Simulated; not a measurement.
# SnAuMg, r2SCAN: a self-consistent calculation at fixed positions

Program: an electronic-structure code (development build), plane waves with its own PAW datasets. The cell matches entry 7209392 of the Crystallography Open Database, at 0.970 times its volume per atom.

## Input

Lengths are in Å, energies in eV and positions fractional. Keys for the starting density, mixing and convergence are left out.

```yaml
crystal:
  lattice:
    - [0.0, 3.173034, 3.173034]
    - [3.173034, 0.0, 3.173034]
    - [3.173034, 3.173034, 0.0]
  atoms:
    - { symbol: Sn, position: [0.0, 0.0, 0.0] }
    - { symbol: Au, position: [0.25, 0.25, 0.25] }
    - { symbol: Mg, position: [0.5, 0.5, 0.5] }
kpoints:
  mp_grid: { grid: [5, 5, 5], shift: [0.0, 0.0, 0.0] }
magnetization:
  spin_polarized: false
scf:
  occupations: { method: fermi_dirac }
  lower_state_search: "off"
hamiltonian:
  pseudopotentials: { kind: paw }
  xc: r2scan
basis:
  ecutwfc: 500
```

## Result

- Free energy: -21130.0104 eV per cell, -7043.3368 eV per atom (its zero depends on the PAW datasets)
- Energy extrapolated to zero smearing: -21129.9998 eV per cell
- Valence electrons: 43
- k-points at the start of the run: 10
- Spin: not polarised

Electrons near each atom are the smooth valence density's integral over a sphere (radii in Å: Sn 1.40, Au 1.40, Mg 1.40). The spheres may overlap, only waves up to 11 Å⁻¹ are summed, and the values aren't ionic charges.

| Atom | Electrons |
|---|---|
| Sn 1 | 12.36 |
| Au 2 | 18.11 |
| Mg 3 | 9.00 |

Long-wave Fourier components of the smooth valence density, as its integral over the cell times exp(-iG·r), in electrons:

| h k l | d, Å | Re | Im |
|---|---|---|---|
| 0 1 0 | 3.664 | 1.82 | -13.6 |
| 1 0 0 | 3.664 | 1.82 | -13.6 |
| 0 0 1 | 3.664 | 1.82 | -13.6 |
| 1 1 1 | 3.664 | 1.82 | 13.6 |
| 0 1 1 | 3.173 | 3.48 | 0.00 |
| 1 0 1 | 3.173 | 3.48 | 0.00 |
| 1 1 0 | 3.173 | 3.48 | 0.00 |
| 1 -1 0 | 2.244 | 20.5 | 0.00 |
| 0 1 -1 | 2.244 | 20.5 | 0.00 |
| 1 0 -1 | 2.244 | 20.5 | 0.00 |
| 1 2 1 | 2.244 | 20.5 | 0.00 |
| 2 1 1 | 2.244 | 20.5 | 0.00 |
| 1 1 2 | 2.244 | 20.5 | 0.00 |
| 0 1 2 | 1.913 | -0.69 | 6.40 |

This state isn't known to be the ground state.
